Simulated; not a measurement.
# B2H4, a composed functional: a self-consistent calculation at fixed positions

Program: an electronic-structure code (development build), plane waves with its own PAW datasets. The system is an isolated atom, molecule or cluster in a periodic box.

## Input

Lengths are in Å, energies in eV and positions fractional. Keys for the starting density, mixing and convergence are left out.

```yaml
crystal:
  lattice:
    - [11.10589, 0.0, 0.0]
    - [0.0, 11.955416, 0.0]
    - [0.0, 0.0, 12.910527]
  atoms:
    - { symbol: B, position: [0.496273111, 0.502766195, 0.430439493] }
    - { symbol: B, position: [0.494260417, 0.504194361, 0.566328649] }
    - { symbol: H, position: [0.547800788, 0.440088579, 0.38899069] }
    - { symbol: H, position: [0.452199212, 0.579933061, 0.398608894] }
    - { symbol: H, position: [0.515313872, 0.577728536, 0.61100931] }
    - { symbol: H, position: [0.456523493, 0.420066939, 0.603958583] }
kpoints:
  mp_grid: { grid: [1, 1, 1], shift: [0.0, 0.0, 0.0] }
magnetization:
  spin_polarized: false
scf:
  occupations: { method: fermi_dirac }
  lower_state_search: "off"
hamiltonian:
  pseudopotentials: { kind: paw }
  xc: { exchange: { pbe: 0.26, b88: 0.74 }, correlation: lyp }
basis:
  ecutwfc: 420
```

## Result

- Free energy: -374.0136 eV per cell, -62.3356 eV per atom (its zero depends on the PAW datasets)
- Energy extrapolated to zero smearing: -374.0136 eV per cell
- Valence electrons: 10
- k-points at the start of the run: 1
- Spin: not polarised

Electrons near each atom are the smooth valence density's integral over a sphere (radii in Å: B 1.15, H 0.66). The spheres may overlap, only waves up to 11 Å⁻¹ are summed, and the values aren't ionic charges.

| Atom | Electrons |
|---|---|
| B 1 | 3.28 |
| B 2 | 3.21 |
| H 3 | 0.88 |
| H 4 | 0.85 |
| H 5 | 0.89 |
| H 6 | 0.79 |

Long-wave Fourier components of the smooth valence density, as its integral over the cell times exp(-iG·r), in electrons:

| h k l | d, Å | Re | Im |
|---|---|---|---|
| 0 0 1 | 12.911 | -8.24 | -0.03 |
| 0 1 0 | 11.955 | -9.16 | 0.23 |
| 1 0 0 | 11.106 | -9.44 | -0.34 |
| 0 1 1 | 8.772 | 7.61 | -0.12 |
| 0 1 -1 | 8.772 | 7.52 | -0.26 |
| 1 0 1 | 8.419 | 7.93 | 0.29 |
| 1 0 -1 | 8.419 | 7.65 | 0.28 |
| 1 1 0 | 8.137 | 8.74 | 0.06 |
| 1 -1 0 | 8.137 | 8.57 | 0.52 |
| 1 1 1 | 6.884 | -7.39 | -0.38 |
| 1 1 -1 | 6.884 | -7.06 | 0.26 |
| 1 -1 1 | 6.884 | -7.19 | -0.19 |
| 1 -1 -1 | 6.884 | -6.98 | -0.68 |
| 0 0 2 | 6.455 | 4.02 | 0.05 |

This state isn't known to be the ground state.
